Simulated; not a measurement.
# W2Li2O8Ru, r2SCAN: a self-consistent calculation at fixed positions

Program: an electronic-structure code (development build), plane waves with its own PAW datasets. The cell is a known structure type with other elements put in, at an estimated volume. It was generated, and needn't be a real material.

## Input

Lengths are in Å, energies in eV and positions fractional. Keys for the starting density, mixing and convergence are left out.

```yaml
crystal:
  lattice:
    - [5.01231225, 0.0, 0.0]
    - [-2.45897503, 5.16695146, 0.0]
    - [0.15407743, 2.23299656, 5.52981519]
  atoms:
    - { symbol: W, position: [0.2643, 0.5337, 0.6649] }
    - { symbol: W, position: [0.7357, 0.4663, 0.3351] }
    - { symbol: Li, position: [0.027, 0.072, 0.254] }
    - { symbol: Li, position: [0.973, 0.928, 0.746] }
    - { symbol: O, position: [0.9678, 0.2421, 0.9231] }
    - { symbol: O, position: [0.0322, 0.7579, 0.0769] }
    - { symbol: O, position: [0.5136, 0.7499, 0.81] }
    - { symbol: O, position: [0.4864, 0.2501, 0.19] }
    - { symbol: O, position: [0.5482, 0.7218, 0.3299] }
    - { symbol: O, position: [0.4518, 0.2782, 0.6701] }
    - { symbol: O, position: [0.0437, 0.7276, 0.543] }
    - { symbol: O, position: [0.9563, 0.2724, 0.457] }
    - { symbol: Ru, position: [0.5, 0.0, 0.0] }
kpoints:
  mp_grid: { grid: [4, 4, 3], shift: [0.5, 0.0, 0.0] }
magnetization:
  spin_polarized: false
scf:
  occupations: { method: cold, width: 0.0334 }
  lower_state_search: "off"
hamiltonian:
  pseudopotentials: { kind: paw }
  xc: r2scan
basis:
  ecutwfc: 500
```

## Result

- Free energy: -31650.3704 eV per cell, -2434.6439 eV per atom (its zero depends on the PAW datasets)
- Energy extrapolated to zero smearing: -31650.3704 eV per cell
- Valence electrons: 98
- k-points at the start of the run: 24
- Spin: not polarised

Electrons near each atom are the smooth valence density's integral over a sphere (radii in Å: W 1.40, Li 1.40, O 0.95, Ru 1.40). The spheres may overlap, only waves up to 11 Å⁻¹ are summed, and the values aren't ionic charges.

| Atom | Electrons |
|---|---|
| W 1 | 13.24 |
| W 2 | 13.24 |
| Li 3 | 3.28 |
| Li 4 | 3.28 |
| O 5 | 5.78 |
| O 6 | 5.78 |
| O 7 | 5.78 |
| O 8 | 5.78 |
| O 9 | 5.76 |
| O 10 | 5.76 |
| O 11 | 5.76 |
| O 12 | 5.76 |
| Ru 13 | 15.07 |

Long-wave Fourier components of the smooth valence density, as its integral over the cell times exp(-iG·r), in electrons:

| h k l | d, Å | Re | Im |
|---|---|---|---|
| 0 1 0 | 4.791 | -5.99 | 0.00 |
| 0 1 1 | 4.564 | 20.9 | 0.00 |
| 1 -1 0 | 4.441 | -10.6 | 0.00 |
| 1 0 0 | 4.439 | -9.69 | 0.00 |
| 1 0 1 | 3.847 | 5.71 | 0.00 |
| 1 -1 -1 | 3.753 | 7.71 | 0.00 |
| 1 -1 1 | 3.231 | -24.0 | 0.00 |
| 1 0 -1 | 3.173 | -22.8 | 0.00 |
| 0 1 -1 | 3.093 | 22.4 | 0.00 |
| 0 1 2 | 2.913 | 13.7 | 0.00 |
| 1 1 1 | 2.812 | -20.9 | 0.00 |
| 1 -2 -1 | 2.775 | -20.1 | 0.00 |
| 0 0 2 | 2.765 | 0.42 | 0.00 |
| 1 -2 0 | 2.694 | -2.44 | 0.00 |

This state isn't known to be the ground state.
